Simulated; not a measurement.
# Lu4Tl2, a composed functional: a self-consistent calculation at fixed positions

Program: an electronic-structure code (development build), plane waves with its own PAW datasets. The cell is a known structure type with other elements put in, at an estimated volume. It was generated, and needn't be a real material.

## Input

Lengths are in Å, energies in eV and positions fractional. Keys for the starting density, mixing and convergence are left out.

```yaml
crystal:
  lattice:
    - [2.596024, 4.496444, 0.0]
    - [-2.596024, 4.496444, 0.0]
    - [0.0, 0.0, 6.51528]
  atoms:
    - { symbol: Lu, position: [0.0, 0.0, 0.0] }
    - { symbol: Lu, position: [0.0, 0.0, 0.5] }
    - { symbol: Lu, position: [0.3333, 0.3334, 0.75] }
    - { symbol: Lu, position: [0.6666, 0.6667, 0.25] }
    - { symbol: Tl, position: [0.3333, 0.3334, 0.25] }
    - { symbol: Tl, position: [0.6666, 0.6667, 0.75] }
kpoints:
  mp_grid: { grid: [2, 2, 2], shift: [0, 0, 0] }
magnetization:
  spin_polarized: false
scf:
  occupations: { method: fermi_dirac }
hamiltonian:
  pseudopotentials: { kind: paw }
  xc:
    exchange: hjs_pbesol
    correlation: pbesol
    exx: { coeff: 0.277, omega: 0.265 }
basis:
  ecutwfc: 420
```

## Result

The hybrid ran on the mesh above. Its free energy and density were then corrected to a 4×4×3 mesh, by adding the change that a PBEsol run showed between the two meshes.

- Free energy: -81269.3054 eV per cell, -13544.8842 eV per atom (its zero depends on the PAW datasets)
- Valence electrons: 126
- k-points at the start of the run: 6
- Spin: not polarised

Electrons near each atom are the smooth valence density's integral over a sphere (radii in Å: Lu 1.40, Tl 1.40). The spheres may overlap, only waves up to 11 Å⁻¹ are summed, and the values aren't ionic charges.

| Atom | Electrons |
|---|---|
| Lu 1 | 22.83 |
| Lu 2 | 22.83 |
| Lu 3 | 22.85 |
| Lu 4 | 22.85 |
| Tl 5 | 11.52 |
| Tl 6 | 11.52 |

Long-wave Fourier components of the smooth valence density, as its integral over the cell times exp(-iG·r), in electrons:

| h k l | d, Å | Re | Im |
|---|---|---|---|
| 0 1 0 | 4.496 | 10.9 | 0.01 |
| 1 0 0 | 4.496 | 10.9 | -0.01 |
| 1 1 0 | 4.496 | 11.0 | 0.00 |
| 0 1 1 | 3.701 | 18.3 | -0.01 |
| 0 1 -1 | 3.701 | -18.3 | 0.01 |
| 1 0 1 | 3.701 | 18.3 | 0.01 |
| 1 0 -1 | 3.701 | -18.3 | -0.01 |
| 1 1 1 | 3.701 | -18.3 | 0.00 |
| 1 1 -1 | 3.701 | 18.3 | 0.00 |
| 0 0 2 | 3.258 | -15.3 | 0.00 |
| 0 1 2 | 2.638 | 53.2 | -0.01 |
| 0 1 -2 | 2.638 | 53.2 | -0.01 |
| 1 0 2 | 2.638 | 53.2 | 0.01 |
| 1 0 -2 | 2.638 | 53.2 | 0.01 |

This state isn't known to be the ground state.
